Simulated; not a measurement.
# Li8Co4, r2SCAN: a self-consistent calculation at fixed positions

Program: an electronic-structure code (development build), plane waves with its own PAW datasets. The cell is a known structure type with other elements put in, at an estimated volume. It was generated, and needn't be a real material.

## Input

Lengths are in Å, energies in eV and positions fractional. Keys for the starting density, mixing and convergence are left out.

```yaml
crystal:
  lattice:
    - [4.75723, 0.0, 0.0]
    - [-2.378615, 4.119885, 0.0]
    - [0.0, 0.0, 9.494182]
  atoms:
    - { symbol: Li, position: [0.333, 0.0, 0.0] }
    - { symbol: Li, position: [0.667, 0.667, 0.0] }
    - { symbol: Li, position: [0.0, 0.333, 0.0] }
    - { symbol: Li, position: [0.667, 0.0, 0.5] }
    - { symbol: Li, position: [0.333, 0.333, 0.5] }
    - { symbol: Li, position: [0.0, 0.667, 0.5] }
    - { symbol: Li, position: [0.0, 0.0, 0.25] }
    - { symbol: Li, position: [0.0, 0.0, 0.75] }
    - { symbol: Co, position: [0.3333, 0.6667, 0.25] }
    - { symbol: Co, position: [0.3334, 0.6667, 0.75] }
    - { symbol: Co, position: [0.6667, 0.3333, 0.25] }
    - { symbol: Co, position: [0.6667, 0.3334, 0.75] }
kpoints:
  mp_grid: { grid: [5, 5, 2], shift: [0.0, 0.0, 0.0] }
magnetization:
  spin_polarized: false
scf:
  occupations: { method: fermi_dirac }
  lower_state_search: "off"
hamiltonian:
  pseudopotentials: { kind: paw }
  xc: r2scan
basis:
  ecutwfc: 500
```

## Result

- Free energy: -22160.3317 eV per cell, -1846.6943 eV per atom (its zero depends on the PAW datasets)
- Energy extrapolated to zero smearing: -22160.0836 eV per cell
- Valence electrons: 92
- k-points at the start of the run: 18
- Spin: not polarised

Electrons near each atom are the smooth valence density's integral over a sphere (radii in Å: Li 1.40, Co 1.39). The spheres may overlap, only waves up to 11 Å⁻¹ are summed, and the values aren't ionic charges.

| Atom | Electrons |
|---|---|
| Li 1 | 2.61 |
| Li 2 | 2.61 |
| Li 3 | 2.61 |
| Li 4 | 2.61 |
| Li 5 | 2.61 |
| Li 6 | 2.61 |
| Li 7 | 2.77 |
| Li 8 | 2.77 |
| Co 9 | 16.21 |
| Co 10 | 16.21 |
| Co 11 | 16.21 |
| Co 12 | 16.21 |

Long-wave Fourier components of the smooth valence density, as its integral over the cell times exp(-iG·r), in electrons:

| h k l | d, Å | Re | Im |
|---|---|---|---|
| 0 0 2 | 4.747 | -50.7 | 0.00 |
| 0 1 0 | 4.120 | -24.4 | 0.00 |
| 1 0 0 | 4.120 | -24.4 | 0.00 |
| 1 -1 0 | 4.120 | -24.4 | 0.00 |
| 0 1 2 | 3.111 | 21.7 | 0.00 |
| 0 1 -2 | 3.111 | 21.7 | 0.00 |
| 1 0 2 | 3.111 | 21.7 | 0.00 |
| 1 0 -2 | 3.111 | 21.7 | 0.00 |
| 1 -1 2 | 3.111 | 21.7 | 0.00 |
| 1 -1 -2 | 3.111 | 21.7 | 0.00 |
| 1 1 0 | 2.379 | 42.0 | -0.01 |
| 2 -1 0 | 2.379 | 42.0 | -0.01 |
| 1 -2 0 | 2.379 | 42.0 | 0.01 |
| 0 0 4 | 2.373 | 56.0 | 0.00 |

This state isn't known to be the ground state.
